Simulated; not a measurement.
# NbF3K, r2SCAN with spin-orbit coupling: a self-consistent calculation at fixed positions

Program: an electronic-structure code (development build), plane waves with its own PAW datasets. The cell is a known structure type with other elements put in, at an estimated volume. It was generated, and needn't be a real material.

## Input

Lengths are in Å, energies in eV and positions fractional. Keys for the starting density, mixing and convergence are left out.

```yaml
crystal:
  lattice:
    - [4.203834, 0.0, 0.0]
    - [0.0, 4.203834, 0.0]
    - [0.0, 0.0, 4.203834]
  atoms:
    - { symbol: Nb, position: [0.5, 0.5, 0.5], spin: 1, spin_axis: [0.82662, -0.12307, 0.54914] }
    - { symbol: F, position: [0.5, 0.5, 0.0] }
    - { symbol: F, position: [0.0, 0.5, 0.5] }
    - { symbol: F, position: [0.5, 0.0, 0.5] }
    - { symbol: K, position: [0.0, 0.0, 0.0] }
kpoints:
  mp_grid: { grid: [4, 4, 4], shift: [0.5, 0.5, 0.5] }
magnetization:
  noncollinear: true
  spin_orbit: true
scf:
  occupations: { method: methfessel_paxton, width: 0.0527 }
hamiltonian:
  pseudopotentials: { kind: paw_fr }
  xc: r2scan
basis:
  ecutwfc: 500
```

## Result

- Free energy: -8533.1158 eV per cell, -1706.6232 eV per atom (its zero depends on the PAW datasets)
- Energy extrapolated to zero smearing: -8533.1158 eV per cell
- Valence electrons: 43
- k-points at the start of the run: 32
- Spin: spinor wavefunctions
- Total spin moment of the cell: about (2.5, -0.4, 1.6) μB

Electrons near each atom are the smooth valence density's integral over a sphere (radii in Å: Nb 1.40, F 0.96, K 1.40). The spheres may overlap, only waves up to 11 Å⁻¹ are summed, and the values aren't ionic charges. The spin moments are the program's own, under a smooth weight round each atom that overlaps its neighbours', so an atom can show some of a neighbour's spin and they needn't add up to the total.

| Atom | Electrons | Spin moment (x, y, z), μB |
|---|---|---|
| Nb 1 | 11.72 | 1.50, -0.22, 0.99 |
| F 2 | 6.80 | 0.26, -0.04, 0.17 |
| F 3 | 6.80 | 0.26, -0.04, 0.17 |
| F 4 | 6.80 | 0.26, -0.04, 0.17 |
| K 5 | 7.81 | 0.01, 0.00, 0.01 |

Long-wave Fourier components of the smooth valence density, as its integral over the cell times exp(-iG·r), in electrons:

| h k l | d, Å | Re | Im |
|---|---|---|---|
| 0 0 1 | 4.204 | -8.98 | 0.00 |
| 0 1 0 | 4.204 | -8.98 | 0.00 |
| 1 0 0 | 4.204 | -8.98 | 0.00 |
| 0 1 1 | 2.973 | 6.36 | 0.00 |
| 0 1 -1 | 2.973 | 6.36 | 0.00 |
| 1 0 1 | 2.973 | 6.36 | 0.00 |
| 1 0 -1 | 2.973 | 6.36 | 0.00 |
| 1 1 0 | 2.973 | 6.36 | 0.00 |
| 1 -1 0 | 2.973 | 6.36 | 0.00 |
| 1 1 1 | 2.427 | 13.1 | 0.00 |
| 1 1 -1 | 2.427 | 13.1 | 0.00 |
| 1 -1 1 | 2.427 | 13.1 | 0.00 |
| 1 -1 -1 | 2.427 | 13.1 | 0.00 |
| 0 0 2 | 2.102 | 20.0 | 0.00 |

This state isn't known to be the ground state.
